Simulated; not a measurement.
# CrP, r2SCAN: a self-consistent calculation at fixed positions

Program: an electronic-structure code (development build), plane waves with its own PAW datasets. The cell is a known structure type with other elements put in, at an estimated volume. It was generated, and needn't be a real material.

## Input

Lengths are in Å, energies in eV and positions fractional. Keys for the starting density, mixing and convergence are left out.

```yaml
crystal:
  lattice:
    - [0.0, 2.74912315, 2.74912315]
    - [2.74912315, 0.0, 2.74912315]
    - [2.74912315, 2.74912315, 0.0]
  atoms:
    - { symbol: Cr, position: [0.0, 0.0, 0.0], spin: 3.0 }
    - { symbol: P, position: [0.25, 0.25, 0.25] }
kpoints:
  mp_grid: { grid: [6, 6, 6], shift: [0.0, 0.0, 0.0] }
magnetization:
  spin_polarized: true
scf:
  occupations: { method: gaussian, width: 0.0289 }
hamiltonian:
  pseudopotentials: { kind: paw }
  xc: r2scan
basis:
  ecutwfc: 500
```

## Result

- Free energy: -4142.1390 eV per cell, -2071.0695 eV per atom (its zero depends on the PAW datasets)
- Energy extrapolated to zero smearing: -4142.1388 eV per cell
- Valence electrons: 19
- k-points at the start of the run: 16
- Spin: collinear
- Total spin moment of the cell: about 3.0 μB

Electrons near each atom are the smooth valence density's integral over a sphere (radii in Å: Cr 1.40, P 1.39). The spheres may overlap, only waves up to 11 Å⁻¹ are summed, and the values aren't ionic charges. The spin moments are the program's own, from other spheres that don't overlap.

| Atom | Electrons | Spin moment, μB |
|---|---|---|
| Cr 1 | 13.27 | 2.96 |
| P 2 | 4.71 | -0.30 |

Long-wave Fourier components of the smooth valence density, as the integral over the cell of the density times exp(-iG·r), in electrons:

| h k l | d, Å | Re | Im |
|---|---|---|---|
| 0 0 1 | 3.174 | 9.65 | -2.05 |
| 0 1 0 | 3.174 | 9.65 | -2.05 |
| 1 0 0 | 3.174 | 9.65 | -2.05 |
| 1 1 1 | 3.174 | 9.65 | 2.05 |
| 0 1 1 | 2.749 | 7.38 | 0.00 |
| 1 0 1 | 2.749 | 7.38 | 0.00 |
| 1 1 0 | 2.749 | 7.38 | 0.00 |
| 1 2 1 | 1.944 | 6.69 | 0.00 |
| 2 1 1 | 1.944 | 6.69 | 0.00 |
| 0 1 -1 | 1.944 | 6.69 | 0.00 |
| 1 0 -1 | 1.944 | 6.69 | 0.00 |
| 1 1 2 | 1.944 | 6.69 | 0.00 |
| 1 -1 0 | 1.944 | 6.69 | 0.00 |
| 0 1 2 | 1.658 | 5.25 | -0.16 |

This state isn't known to be the ground state.
